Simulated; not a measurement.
# Ge2BaAl2, PBE with spin-orbit coupling: a self-consistent calculation at fixed positions

Program: an electronic-structure code (development build), plane waves with its own PAW datasets. The cell is strained, with displaced atoms. It was generated, and needn't be a real material.

## Input

Lengths are in Å, energies in eV and positions fractional. Keys for the starting density, mixing and convergence are left out.

```yaml
crystal:
  lattice:
    - [-0.006357, 4.329866, 0.00192]
    - [4.307928, -0.006357, -0.014721]
    - [2.174447, 2.158669, -6.969487]
  atoms:
    - { symbol: Ge, position: [0.443199, 0.375969, 0.263888] }
    - { symbol: Ge, position: [0.616493, 0.765614, 0.715817] }
    - { symbol: Ba, position: [0.001273, 0.078316, 0.968108] }
    - { symbol: Al, position: [0.738624, 0.289832, 0.451677] }
    - { symbol: Al, position: [0.173046, 0.789056, 0.515284] }
kpoints:
  mp_grid: { grid: [4, 5, 3], shift: [0.5, 0.0, 0.5] }
magnetization:
  noncollinear: true
  spin_orbit: true
scf:
  occupations: { method: gaussian, width: 0.0716 }
hamiltonian:
  pseudopotentials: { kind: paw_fr }
  xc: pbe
basis:
  ecutwfc: 420
```

## Result

- Free energy: -15619.9831 eV per cell, -3123.9966 eV per atom (its zero depends on the PAW datasets)
- Energy extrapolated to zero smearing: -15619.9816 eV per cell
- Valence electrons: 44
- k-points at the start of the run: 30
- Spin: spinor wavefunctions, with every site's spin moment under 0.01 μB

Electrons near each atom are the smooth valence density's integral over a sphere (radii in Å: Ge 1.40, Ba 1.40, Al 1.40). The spheres may overlap, only waves up to 11 Å⁻¹ are summed, and the values aren't ionic charges.

| Atom | Electrons |
|---|---|
| Ge 1 | 13.10 |
| Ge 2 | 13.03 |
| Ba 3 | 7.33 |
| Al 4 | 2.27 |
| Al 5 | 1.97 |

Long-wave Fourier components of the smooth valence density, as its integral over the cell times exp(-iG·r), in electrons:

| h k l | d, Å | Re | Im |
|---|---|---|---|
| 0 0 1 | 6.963 | -0.52 | 0.87 |
| 1 0 0 | 4.136 | -13.3 | 3.75 |
| 1 0 1 | 4.134 | -3.45 | 2.12 |
| 0 1 1 | 4.123 | -13.9 | 5.99 |
| 0 1 0 | 4.107 | -2.29 | 0.80 |
| 0 0 2 | 3.482 | -14.5 | -0.55 |
| 0 1 2 | 3.168 | 15.7 | -4.14 |
| 1 0 -1 | 3.168 | 15.7 | -4.13 |
| 1 0 2 | 3.165 | 22.6 | 0.10 |
| 0 1 -1 | 3.147 | 20.1 | -11.9 |
| 1 -1 0 | 3.058 | 17.0 | 4.98 |
| 1 1 1 | 3.049 | 18.8 | -11.8 |
| 1 -1 -1 | 2.806 | 12.7 | 2.94 |
| 1 1 2 | 2.798 | 1.91 | 0.81 |

This state isn't known to be the ground state.
